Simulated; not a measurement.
# Cu2Sc2O4, r2SCAN +U: a self-consistent calculation at fixed positions

Program: an electronic-structure code (development build), plane waves with its own PAW datasets. The cell matches entry 4000165 of the Crystallography Open Database, at 1.041 times its volume per atom.

## Input

Lengths are in Å, energies in eV and positions fractional. Keys for the starting density, mixing and convergence are left out.

```yaml
crystal:
  lattice:
    - [3.27483959, 0.0, 0.0]
    - [-1.63741979, 2.83609317, 0.0]
    - [0.0, 0.0, 11.57113366]
  atoms:
    - { symbol: Cu, position: [0.3333, 0.6667, 0.25] }
    - { symbol: Cu, position: [0.6666, 0.3333, 0.75] }
    - { symbol: Sc, position: [0.0, 0.0, 0.0] }
    - { symbol: Sc, position: [0.0, 0.0, 0.5] }
    - { symbol: O, position: [0.3333, 0.6667, 0.08976] }
    - { symbol: O, position: [0.6666, 0.3333, 0.58976] }
    - { symbol: O, position: [0.3333, 0.6667, 0.41024] }
    - { symbol: O, position: [0.6667, 0.3334, 0.91024] }
kpoints:
  mp_grid: { grid: [6, 6, 2], shift: [0.0, 0.0, 0.0] }
magnetization:
  spin_polarized: false
scf:
  occupations: { method: fermi_dirac }
hamiltonian:
  pseudopotentials: { kind: paw }
  xc: r2scan
  hubbard:
    projectors: all-electron-ortho-atomic
    sites: [{ species: Cu, l: d, u: 6.05, j: 0.87 }]
basis:
  ecutwfc: 500
```

## Result

- Free energy: -19826.8687 eV per cell, -2478.3586 eV per atom (its zero depends on the PAW datasets)
- Energy extrapolated to zero smearing: -19826.8687 eV per cell
- Valence electrons: 84
- k-points at the start of the run: 40
- Spin: not polarised

Electrons near each atom are the smooth valence density's integral over a sphere (radii in Å: Cu 1.40, Sc 1.40, O 0.95). The spheres may overlap, only waves up to 11 Å⁻¹ are summed, and the values aren't ionic charges.

| Atom | Electrons |
|---|---|
| Cu 1 | 18.91 |
| Cu 2 | 18.91 |
| Sc 3 | 9.76 |
| Sc 4 | 9.75 |
| O 5 | 5.77 |
| O 6 | 5.77 |
| O 7 | 5.77 |
| O 8 | 5.77 |

Eigenvalues of the Hubbard occupation matrices (for one spin):

- Cu 1 3d: 0.89 1.00 1.00 1.00 1.00
- Cu 2 3d: 0.89 1.00 1.00 1.00 1.00

Long-wave Fourier components of the smooth valence density, as its integral over the cell times exp(-iG·r), in electrons:

| h k l | d, Å | Re | Im |
|---|---|---|---|
| 0 0 2 | 5.786 | -7.23 | 0.00 |
| 0 0 4 | 2.893 | 29.8 | 0.00 |
| 1 0 0 | 2.836 | -11.1 | -0.01 |
| 1 -1 0 | 2.836 | -11.1 | -0.01 |
| 0 1 0 | 2.836 | -11.1 | 0.00 |
| 1 0 1 | 2.755 | -32.2 | -0.01 |
| 1 0 -1 | 2.755 | 32.2 | 0.01 |
| 1 -1 1 | 2.755 | 32.2 | 0.01 |
| 1 -1 -1 | 2.755 | -32.2 | -0.01 |
| 0 1 1 | 2.755 | 32.2 | 0.00 |
| 0 1 -1 | 2.755 | -32.2 | 0.00 |
| 1 0 2 | 2.547 | 20.8 | 0.01 |
| 1 0 -2 | 2.547 | 20.8 | 0.00 |
| 1 -1 2 | 2.547 | 20.8 | 0.00 |

This state isn't known to be the ground state.
